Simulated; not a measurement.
# AgHg2Ti, HSE06: a self-consistent calculation at fixed positions

Program: an electronic-structure code (development build), plane waves with its own PAW datasets. The cell matches entry 1509376 of the Crystallography Open Database, at 0.983 times its volume per atom.

## Input

Lengths are in Å, energies in eV and positions fractional. Keys for the starting density, mixing and convergence are left out.

```yaml
crystal:
  lattice:
    - [4.125985, 0.0, 0.0]
    - [0.0, 4.125985, 0.0]
    - [0.0, 0.0, 4.036505]
  atoms:
    - { symbol: Ag, position: [0.0, 0.0, 0.0] }
    - { symbol: Hg, position: [0.0, 0.5, 0.5] }
    - { symbol: Hg, position: [0.5, 0.0, 0.5] }
    - { symbol: Ti, position: [0.5, 0.5, 0.0] }
kpoints:
  mp_grid: { grid: [3, 3, 3], shift: [0, 0, 0] }
magnetization:
  spin_polarized: false
scf:
  occupations: { method: fermi_dirac }
hamiltonian:
  pseudopotentials: { kind: paw }
  xc: hse06
basis:
  ecutwfc: 420
```

## Result

The hybrid ran on the mesh above. Its free energy and density were then corrected to a 4×4×5 mesh, by adding the change that a PBE run showed between the two meshes.

- Free energy: -37725.3267 eV per cell, -9431.3317 eV per atom (its zero depends on the PAW datasets)
- Valence electrons: 71
- k-points at the start of the run: 6
- Spin: not polarised

Electrons near each atom are the smooth valence density's integral over a sphere (radii in Å: Ag 1.40, Hg 1.40, Ti 1.40). The spheres may overlap, only waves up to 11 Å⁻¹ are summed, and the values aren't ionic charges.

| Atom | Electrons |
|---|---|
| Ag 1 | 18.29 |
| Hg 2 | 18.85 |
| Hg 3 | 18.85 |
| Ti 4 | 10.72 |

Long-wave Fourier components of the smooth valence density, as its integral over the cell times exp(-iG·r), in electrons:

| h k l | d, Å | Re | Im |
|---|---|---|---|
| 0 1 0 | 4.126 | 6.23 | 0.00 |
| 1 0 0 | 4.126 | 6.23 | 0.00 |
| 0 0 1 | 4.037 | -6.61 | 0.00 |
| 1 1 0 | 2.917 | -5.02 | 0.00 |
| 1 -1 0 | 2.917 | -5.02 | 0.00 |
| 0 1 1 | 2.885 | 5.35 | 0.00 |
| 0 1 -1 | 2.885 | 5.35 | 0.00 |
| 1 0 1 | 2.885 | 5.35 | 0.00 |
| 1 0 -1 | 2.885 | 5.35 | 0.00 |
| 1 1 1 | 2.365 | 35.5 | 0.00 |
| 1 1 -1 | 2.365 | 35.5 | 0.00 |
| 1 -1 1 | 2.365 | 35.5 | 0.00 |
| 1 -1 -1 | 2.365 | 35.5 | 0.00 |
| 0 2 0 | 2.063 | 30.0 | 0.00 |

This state isn't known to be the ground state.
